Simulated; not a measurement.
# SnTiPt, a composed functional: a self-consistent calculation at fixed positions

Program: an electronic-structure code (development build), plane waves with its own PAW datasets. The cell is strained, with displaced atoms. It was generated, and needn't be a real material.

## Input

Lengths are in Å, energies in eV and positions fractional. Keys for the starting density, mixing and convergence are left out.

```yaml
crystal:
  lattice:
    - [-0.031769, 3.109764, 3.105635]
    - [3.163746, -0.00291, 3.076776]
    - [3.160153, 3.077312, 0.000683]
  atoms:
    - { symbol: Sn, position: [0.539358, 0.487118, 0.459932] }
    - { symbol: Ti, position: [0.982122, 0.011998, 0.996186], spin: 1.0 }
    - { symbol: Pt, position: [0.247307, 0.273421, 0.216971] }
kpoints:
  mp_grid: { grid: [3, 3, 3], shift: [0, 0, 0] }
magnetization:
  spin_polarized: true
scf:
  occupations: { method: cold, width: 0.0453 }
hamiltonian:
  pseudopotentials: { kind: paw }
  xc: { preset: r2scan0, exx: 0.272 }
basis:
  ecutwfc: 500
```

## Result

The hybrid ran on the mesh above. Its free energy and density were then corrected to a 5×5×5 mesh, by adding the change that an r2SCAN run showed between the two meshes.

- Free energy: -21077.1553 eV per cell, -7025.7184 eV per atom (its zero depends on the PAW datasets)
- Valence electrons: 44
- k-points at the start of the run: 14
- Spin: collinear, with every site's spin moment under 0.01 μB

Electrons near each atom are the smooth valence density's integral over a sphere (radii in Å: Sn 1.40, Ti 1.40, Pt 1.40). The spheres may overlap, only waves up to 11 Å⁻¹ are summed, and the values aren't ionic charges.

| Atom | Electrons |
|---|---|
| Sn 1 | 12.45 |
| Ti 2 | 10.67 |
| Pt 3 | 17.31 |

Long-wave Fourier components of the smooth valence density, as the integral over the cell of the density times exp(-iG·r), in electrons:

| h k l | d, Å | Re | Im |
|---|---|---|---|
| 1 0 0 | 3.639 | -0.80 | -9.47 |
| 0 1 0 | 3.594 | -3.09 | -13.8 |
| 1 1 1 | 3.591 | -2.19 | 12.3 |
| 0 0 1 | 3.589 | 1.68 | -14.5 |
| 0 1 1 | 3.178 | 4.10 | 1.70 |
| 1 0 1 | 3.095 | 4.71 | -1.46 |
| 1 1 0 | 3.091 | 4.46 | 0.35 |
| 1 -1 0 | 2.230 | 18.4 | 0.32 |
| 1 0 -1 | 2.225 | 18.0 | -3.79 |
| 1 2 1 | 2.206 | 18.5 | 0.39 |
| 1 1 2 | 2.205 | 18.0 | 4.48 |
| 2 1 1 | 2.197 | 18.3 | 0.67 |
| 0 1 -1 | 2.177 | 17.8 | -4.02 |
| 1 -1 -1 | 1.919 | 0.56 | 9.17 |

This state isn't known to be the ground state.
